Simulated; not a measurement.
# SbRh3, a composed functional: a self-consistent calculation at fixed positions

Program: an electronic-structure code (development build), plane waves with its own PAW datasets. The cell is a known structure type with other elements put in, at an estimated volume. It was generated, and needn't be a real material.

## Input

Lengths are in Å, energies in eV and positions fractional. Keys for the starting density, mixing and convergence are left out.

```yaml
crystal:
  lattice:
    - [4.573141, 0.0, 0.0]
    - [0.0, 4.573141, 0.0]
    - [0.0, 0.0, 4.573141]
  atoms:
    - { symbol: Sb, position: [0.0, 0.0, 0.0] }
    - { symbol: Rh, position: [0.5, 0.0, 0.0] }
    - { symbol: Rh, position: [0.0, 0.5, 0.0] }
    - { symbol: Rh, position: [0.0, 0.0, 0.5] }
kpoints:
  mp_grid: { grid: [4, 4, 4], shift: [0.5, 0.5, 0.5] }
magnetization:
  spin_polarized: false
scf:
  occupations: { method: fermi_dirac }
  lower_state_search: "off"
hamiltonian:
  pseudopotentials: { kind: paw }
  xc:
    exchange: { pbe: { weight: 1.0, kappa: 1.049, mu: 0.129 } }
    correlation: pbesol
basis:
  ecutwfc: 420
```

## Result

- Free energy: -25440.0248 eV per cell, -6360.0062 eV per atom (its zero depends on the PAW datasets)
- Energy extrapolated to zero smearing: -25439.9205 eV per cell
- Valence electrons: 66
- k-points at the start of the run: 4
- Spin: not polarised

Electrons near each atom are the smooth valence density's integral over a sphere (radii in Å: Sb 1.40, Rh 1.40). The spheres may overlap, only waves up to 11 Å⁻¹ are summed, and the values aren't ionic charges.

| Atom | Electrons |
|---|---|
| Sb 1 | 14.56 |
| Rh 2 | 16.37 |
| Rh 3 | 16.37 |
| Rh 4 | 16.37 |

Long-wave Fourier components of the smooth valence density, as its integral over the cell times exp(-iG·r), in electrons:

| h k l | d, Å | Re | Im |
|---|---|---|---|
| 0 0 1 | 4.573 | 25.2 | 0.00 |
| 0 1 0 | 4.573 | 25.2 | 0.00 |
| 1 0 0 | 4.573 | 25.2 | 0.00 |
| 0 1 1 | 3.234 | -1.88 | 0.00 |
| 0 1 -1 | 3.234 | -1.88 | 0.00 |
| 1 0 1 | 3.234 | -1.88 | 0.00 |
| 1 0 -1 | 3.234 | -1.88 | 0.00 |
| 1 1 0 | 3.234 | -1.88 | 0.00 |
| 1 -1 0 | 3.234 | -1.88 | 0.00 |
| 1 1 1 | 2.640 | -20.7 | 0.00 |
| 1 1 -1 | 2.640 | -20.7 | 0.00 |
| 1 -1 1 | 2.640 | -20.7 | 0.00 |
| 1 -1 -1 | 2.640 | -20.7 | 0.00 |
| 0 0 2 | 2.287 | 31.1 | 0.00 |

This state isn't known to be the ground state.
